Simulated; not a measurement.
# P2K4Be, a composed functional: a self-consistent calculation at fixed positions

Program: an electronic-structure code (development build), plane waves with its own PAW datasets. The cell is strained, with displaced atoms. It was generated, and needn't be a real material.

## Input

Lengths are in Å, energies in eV and positions fractional. Keys for the starting density, mixing and convergence are left out.

```yaml
crystal:
  lattice:
    - [5.718543, -0.158463, -0.061371]
    - [-2.996504, 4.723337, 0.05718]
    - [-0.000517, -3.050204, 8.357624]
  atoms:
    - { symbol: P, position: [0.083599, 0.165974, 0.238513] }
    - { symbol: P, position: [0.92589, 0.849471, 0.768948] }
    - { symbol: K, position: [0.365674, 0.740038, 0.135782] }
    - { symbol: K, position: [0.636174, 0.256959, 0.876739] }
    - { symbol: K, position: [0.181849, 0.412158, 0.620563] }
    - { symbol: K, position: [0.823645, 0.634879, 0.390247] }
    - { symbol: Be, position: [0.982755, 0.006838, 0.996469] }
kpoints:
  mp_grid: { grid: [2, 3, 1], shift: [0, 0, 0] }
magnetization:
  spin_polarized: false
scf:
  occupations: { method: fermi_dirac }
hamiltonian:
  pseudopotentials: { kind: paw }
  xc:
    exchange: pbe
    correlation: pbe
    exx: { coeff: 0.323, omega: 0.156 }
basis:
  ecutwfc: 420
```

## Result

The hybrid ran on the mesh above. Its free energy and density were then corrected to a 4×4×2 mesh, by adding the change that a PBE run showed between the two meshes.

- Free energy: -7764.0736 eV per cell, -1109.1534 eV per atom (its zero depends on the PAW datasets)
- Valence electrons: 48
- k-points at the start of the run: 4
- Spin: not polarised

Electrons near each atom are the smooth valence density's integral over a sphere (radii in Å: P 1.39, K 1.40, Be 1.31). The spheres may overlap, only waves up to 11 Å⁻¹ are summed, and the values aren't ionic charges.

| Atom | Electrons |
|---|---|
| P 1 | 4.47 |
| P 2 | 4.54 |
| K 3 | 7.85 |
| K 4 | 7.84 |
| K 5 | 7.84 |
| K 6 | 7.85 |
| Be 7 | 2.23 |

Long-wave Fourier components of the smooth valence density, as its integral over the cell times exp(-iG·r), in electrons:

| h k l | d, Å | Re | Im |
|---|---|---|---|
| 0 0 1 | 8.373 | 1.61 | -0.04 |
| 1 -1 0 | 4.919 | 1.53 | 0.91 |
| 1 0 0 | 4.651 | 4.46 | -0.10 |
| 1 -1 1 | 4.601 | -5.70 | -0.90 |
| 0 1 -1 | 4.553 | -0.74 | -0.95 |
| 1 0 -1 | 4.456 | -5.99 | -0.11 |
| 0 1 0 | 4.366 | -5.83 | 1.24 |
| 0 0 2 | 4.187 | -4.73 | 0.32 |
| 1 -1 -1 | 3.954 | -8.31 | 0.59 |
| 1 0 1 | 3.763 | -10.0 | 0.58 |
| 0 1 -2 | 3.713 | -6.60 | -1.63 |
| 1 -1 2 | 3.499 | 16.6 | 0.16 |
| 1 0 -2 | 3.471 | 16.7 | 1.14 |
| 0 1 1 | 3.426 | 15.9 | -2.00 |

This state isn't known to be the ground state.
